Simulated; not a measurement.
# PrN2, a composed functional: a self-consistent calculation at fixed positions

Program: an electronic-structure code (development build), plane waves with its own PAW datasets. The cell is a known structure type with other elements put in, then strained and with its atoms displaced. It was generated, and needn't be a real material.

## Input

Lengths are in Å, energies in eV and positions fractional. Keys for the starting density, mixing and convergence are left out.

```yaml
crystal:
  lattice:
    - [0.008691, 2.854966, 2.852883]
    - [2.881583, -0.022674, 2.884248]
    - [2.883801, 2.888549, -0.024892]
  atoms:
    - { symbol: Pr, position: [0.03619, 0.985195, 0.020014] }
    - { symbol: "N", position: [0.226329, 0.260306, 0.270482] }
    - { symbol: "N", position: [0.720746, 0.779784, 0.783751] }
kpoints:
  mp_grid: { grid: [6, 5, 5], shift: [0.0, 0.0, 0.5] }
magnetization:
  spin_polarized: false
scf:
  occupations: { method: gaussian, width: 0.074 }
  lower_state_search: "off"
hamiltonian:
  pseudopotentials: { kind: paw }
  xc: { exchange: { b88: 0.88, rpbe: 0.12 }, correlation: pbe }
basis:
  ecutwfc: 420
```

## Result

- Free energy: -7728.8356 eV per cell, -2576.2785 eV per atom (its zero depends on the PAW datasets)
- Energy extrapolated to zero smearing: -7728.8297 eV per cell
- Valence electrons: 23
- k-points at the start of the run: 76
- Spin: not polarised

Electrons near each atom are the smooth valence density's integral over a sphere (radii in Å: Pr 1.40, N 1.02). The spheres may overlap, only waves up to 11 Å⁻¹ are summed, and the values aren't ionic charges.

| Atom | Electrons |
|---|---|
| Pr 1 | 10.46 |
| N 2 | 4.55 |
| N 3 | 4.57 |

Long-wave Fourier components of the smooth valence density, as its integral over the cell times exp(-iG·r), in electrons:

| h k l | d, Å | Re | Im |
|---|---|---|---|
| 0 0 1 | 3.350 | 6.67 | -0.85 |
| 0 1 0 | 3.346 | 6.83 | 0.56 |
| 1 1 1 | 3.311 | 5.48 | -1.56 |
| 1 0 0 | 3.298 | 5.99 | -1.47 |
| 1 0 1 | 2.883 | -1.65 | -1.82 |
| 1 1 0 | 2.881 | -1.37 | -0.99 |
| 0 1 1 | 2.878 | -1.01 | 1.76 |
| 0 1 -1 | 2.058 | 6.69 | 0.74 |
| 1 1 2 | 2.041 | 6.19 | -2.14 |
| 1 2 1 | 2.038 | 6.37 | -1.45 |
| 1 0 -1 | 2.034 | 6.32 | 1.11 |
| 1 -1 0 | 2.033 | 6.25 | 0.41 |
| 2 1 1 | 2.018 | 6.12 | -0.96 |
| 1 0 2 | 1.749 | 1.00 | -0.64 |

This state isn't known to be the ground state.
